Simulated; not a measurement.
# Tb5As5, a composed functional: a self-consistent calculation at fixed positions

Program: an electronic-structure code (development build), plane waves with its own PAW datasets. The cell is a slab in vacuum. It was generated, and needn't be a real material.

## Input

Lengths are in Å, energies in eV and positions fractional. Keys for the starting density, mixing and convergence are left out.

```yaml
crystal:
  lattice:
    - [4.14387, 0.0, 0.0]
    - [2.08574, 3.586919, 0.0]
    - [0.0, 0.0, 26.567047]
  atoms:
    - { symbol: Tb, position: [0.593354, 0.56013, 0.033546], spin: 6.0 }
    - { symbol: Tb, position: [0.896164, 0.918708, 0.160892], spin: -6.0 }
    - { symbol: Tb, position: [0.257407, 0.218618, 0.289656], spin: 6.0 }
    - { symbol: Tb, position: [0.559176, 0.570462, 0.416991], spin: -6.0 }
    - { symbol: Tb, position: [0.944285, 0.948465, 0.539121], spin: 6.0 }
    - { symbol: As, position: [0.24395, 0.247857, 0.093834], spin: 0.0 }
    - { symbol: As, position: [0.617212, 0.566029, 0.222067], spin: 0.0 }
    - { symbol: As, position: [0.898937, 0.916215, 0.354372], spin: 0.0 }
    - { symbol: As, position: [0.257919, 0.269127, 0.478487], spin: 0.0 }
    - { symbol: As, position: [0.563098, 0.566715, 0.602557], spin: 0.0 }
kpoints:
  mp_grid: { grid: [5, 5, 1], shift: [0.5, 0.0, 0.0] }
magnetization:
  spin_polarized: true
scf:
  occupations: { method: fermi_dirac }
hamiltonian:
  pseudopotentials: { kind: paw }
  xc: { exchange: { b88: 0.78, slater: 0.22 }, correlation: vwn5 }
basis:
  ecutwfc: 420
```

## Result

- Free energy: -74289.8296 eV per cell, -7428.9830 eV per atom (its zero depends on the PAW datasets)
- Energy extrapolated to zero smearing: -74289.3719 eV per cell
- Valence electrons: 170
- k-points at the start of the run: 13
- Spin: collinear
- Total spin moment of the cell: about 5.7 μB

Electrons near each atom are the smooth valence density's integral over a sphere (radii in Å: Tb 1.40, As 1.40). The spheres may overlap, only waves up to 11 Å⁻¹ are summed, and the values aren't ionic charges. The spin moments are the program's own, from other spheres that don't overlap.

| Atom | Electrons | Spin moment, μB |
|---|---|---|
| Tb 1 | 16.77 | 5.65 |
| Tb 2 | 16.77 | -5.75 |
| Tb 3 | 16.73 | 5.78 |
| Tb 4 | 16.79 | -5.81 |
| Tb 5 | 16.80 | 5.85 |
| As 6 | 14.30 | 0.00 |
| As 7 | 14.30 | 0.00 |
| As 8 | 14.30 | -0.01 |
| As 9 | 14.34 | -0.02 |
| As 10 | 13.88 | -0.25 |

Long-wave Fourier components of the smooth valence density, as its integral over the cell times exp(-iG·r), in electrons:

| h k l | d, Å | Re | Im |
|---|---|---|---|
| 0 0 1 | 26.567 | -31.7 | -70.8 |
| 0 0 2 | 13.284 | 24.2 | -22.7 |
| 0 0 3 | 8.856 | -9.38 | -4.75 |
| 0 0 4 | 6.642 | -0.23 | -20.7 |
| 0 0 5 | 5.313 | 8.05 | -4.36 |
| 0 0 6 | 4.428 | -5.30 | -8.47 |
| 0 0 7 | 3.795 | 4.23 | -14.1 |
| 1 1 0 | 3.594 | 13.2 | -8.82 |
| 0 1 0 | 3.587 | -9.59 | 0.34 |
| 1 0 0 | 3.582 | -10.7 | 7.32 |
| 1 1 1 | 3.562 | -8.72 | 1.59 |
| 1 1 -1 | 3.562 | -13.1 | -16.1 |
| 0 1 1 | 3.555 | -12.0 | -6.45 |
| 0 1 -1 | 3.555 | -0.57 | 2.06 |

This state isn't known to be the ground state. An open f shell has many self-consistent states, and a run often ends in a higher one.
